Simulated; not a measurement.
# Na2Tb2As2Ga8, PBE: a self-consistent calculation at fixed positions

Program: an electronic-structure code (development build), plane waves with its own PAW datasets. The cell is a known structure type with other elements put in, then strained and with its atoms displaced. It was generated, and needn't be a real material.

## Input

Lengths are in Å, energies in eV and positions fractional. Keys for the starting density, mixing and convergence are left out.

```yaml
crystal:
  lattice:
    - [-9.581737, 0.030763, -0.092952]
    - [0.046765, -4.765661, 3.206604]
    - [0.016114, 4.956515, 3.487706]
  atoms:
    - { symbol: Na, position: [0.748232, 0.756859, 0.414544] }
    - { symbol: Na, position: [0.214789, 0.404312, 0.750866] }
    - { symbol: Tb, position: [0.501507, 0.012265, 0.995643] }
    - { symbol: Tb, position: [0.018427, 0.031386, 0.031901] }
    - { symbol: As, position: [0.265416, 0.786878, 0.380287] }
    - { symbol: As, position: [0.732508, 0.383539, 0.76617] }
    - { symbol: Ga, position: [0.431513, 0.53624, 0.131214] }
    - { symbol: Ga, position: [0.57284, 0.159295, 0.610094] }
    - { symbol: Ga, position: [0.051906, 0.584997, 0.174849] }
    - { symbol: Ga, position: [0.959142, 0.190374, 0.585899] }
    - { symbol: Ga, position: [0.262396, 0.834218, 0.698913] }
    - { symbol: Ga, position: [0.746825, 0.752135, 0.834048] }
    - { symbol: Ga, position: [0.736399, 0.344006, 0.133814] }
    - { symbol: Ga, position: [0.264968, 0.179687, 0.318738] }
kpoints:
  mp_grid: { grid: [2, 4, 3], shift: [0.0, 0.5, 0.0] }
magnetization:
  spin_polarized: false
scf:
  occupations: { method: fermi_dirac }
  lower_state_search: "off"
hamiltonian:
  pseudopotentials: { kind: paw }
  xc: pbe
basis:
  ecutwfc: 420
```

## Result

- Free energy: -62818.2134 eV per cell, -4487.0152 eV per atom (its zero depends on the PAW datasets)
- Energy extrapolated to zero smearing: -62817.3152 eV per cell
- Valence electrons: 190
- k-points at the start of the run: 12
- Spin: not polarised

Electrons near each atom are the smooth valence density's integral over a sphere (radii in Å: Na 1.40, Tb 1.40, As 1.40, Ga 1.40). The spheres may overlap, only waves up to 11 Å⁻¹ are summed, and the values aren't ionic charges.

| Atom | Electrons |
|---|---|
| Na 1 | 8.51 |
| Na 2 | 8.52 |
| Tb 3 | 16.96 |
| Tb 4 | 16.89 |
| As 5 | 14.94 |
| As 6 | 15.04 |
| Ga 7 | 11.99 |
| Ga 8 | 12.42 |
| Ga 9 | 11.92 |
| Ga 10 | 11.83 |
| Ga 11 | 12.95 |
| Ga 12 | 12.50 |
| Ga 13 | 12.07 |
| Ga 14 | 11.99 |

Long-wave Fourier components of the smooth valence density, as its integral over the cell times exp(-iG·r), in electrons:

| h k l | d, Å | Re | Im |
|---|---|---|---|
| 1 0 0 | 9.580 | -3.40 | -2.19 |
| 0 0 1 | 5.660 | 16.0 | 1.69 |
| 0 1 0 | 5.364 | 12.2 | -7.30 |
| 1 0 -1 | 4.900 | 18.7 | 16.8 |
| 0 1 -1 | 4.855 | -9.05 | -7.39 |
| 1 0 1 | 4.847 | -25.0 | 7.84 |
| 2 0 0 | 4.790 | -20.8 | -7.81 |
| 1 -1 0 | 4.720 | -17.4 | -11.3 |
| 1 1 0 | 4.642 | 13.2 | -12.9 |
| 1 -1 1 | 4.343 | 4.56 | -9.23 |
| 1 1 -1 | 4.318 | -4.86 | 4.53 |
| 2 0 -1 | 3.679 | 22.2 | 10.5 |
| 2 0 1 | 3.635 | 38.6 | -17.0 |
| 2 -1 0 | 3.608 | 33.1 | 19.1 |

This state isn't known to be the ground state.
